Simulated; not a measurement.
# H6Rb2Be2, PBE: a self-consistent calculation at fixed positions

Program: an electronic-structure code (development build), plane waves with its own PAW datasets. The cell is a known structure type with other elements put in, then strained and with its atoms displaced. It was generated, and needn't be a real material.

## Input

Lengths are in Å, energies in eV and positions fractional. Keys for the starting density, mixing and convergence are left out.

```yaml
crystal:
  lattice:
    - [4.923781, 0.037445, -0.020089]
    - [0.043609, 5.6824, -0.104932]
    - [-2.367563, -0.149699, 7.369328]
  atoms:
    - { symbol: H, position: [0.910018, 0.248213, 0.64374] }
    - { symbol: H, position: [0.085949, 0.749737, 0.358594] }
    - { symbol: Rb, position: [0.166388, 0.755213, 0.764167] }
    - { symbol: Rb, position: [0.815777, 0.244733, 0.22017] }
    - { symbol: H, position: [0.700115, 0.461761, 0.829329] }
    - { symbol: H, position: [0.299538, 0.962862, 0.17673] }
    - { symbol: H, position: [0.302078, 0.546762, 0.177665] }
    - { symbol: H, position: [0.68979, 0.048247, 0.825923] }
    - { symbol: Be, position: [0.760515, 0.250094, 0.76258] }
    - { symbol: Be, position: [0.229818, 0.74974, 0.236833] }
kpoints:
  mp_grid: { grid: [4, 3, 3], shift: [0.0, 0.0, 0.0] }
magnetization:
  spin_polarized: false
scf:
  occupations: { method: fermi_dirac }
  lower_state_search: "off"
hamiltonian:
  pseudopotentials: { kind: paw }
  xc: pbe
basis:
  ecutwfc: 420
```

## Result

- Free energy: -6816.3229 eV per cell, -681.6323 eV per atom (its zero depends on the PAW datasets)
- Energy extrapolated to zero smearing: -6816.3229 eV per cell
- Valence electrons: 28
- k-points at the start of the run: 19
- Spin: not polarised

Electrons near each atom are the smooth valence density's integral over a sphere (radii in Å: H 0.66, Rb 1.40, Be 1.31). The spheres may overlap, only waves up to 11 Å⁻¹ are summed, and the values aren't ionic charges.

| Atom | Electrons |
|---|---|
| H 1 | 0.72 |
| H 2 | 0.72 |
| Rb 3 | 7.44 |
| Rb 4 | 7.44 |
| H 5 | 0.72 |
| H 6 | 0.70 |
| H 7 | 0.73 |
| H 8 | 0.72 |
| Be 9 | 2.42 |
| Be 10 | 2.43 |

Long-wave Fourier components of the smooth valence density, as its integral over the cell times exp(-iG·r), in electrons:

| h k l | d, Å | Re | Im |
|---|---|---|---|
| 0 0 1 | 7.356 | 2.96 | 0.08 |
| 0 1 0 | 5.679 | 0.46 | -0.02 |
| 1 0 0 | 4.682 | 6.28 | 0.32 |
| 1 0 -1 | 4.656 | -5.44 | 0.06 |
| 0 1 -1 | 4.576 | 7.48 | -0.63 |
| 0 1 1 | 4.418 | -7.29 | -0.62 |
| 0 0 2 | 3.678 | -14.3 | -0.91 |
| 1 1 -1 | 3.648 | 4.45 | 0.01 |
| 1 1 0 | 3.618 | 12.8 | 0.56 |
| 1 -1 0 | 3.607 | -12.5 | -0.61 |
| 1 -1 -1 | 3.555 | -4.94 | -0.01 |
| 1 0 1 | 3.490 | 2.34 | 0.94 |
| 1 0 -2 | 3.459 | -4.44 | 0.39 |
| 0 1 -2 | 3.139 | 2.79 | -0.14 |

This state isn't known to be the ground state.
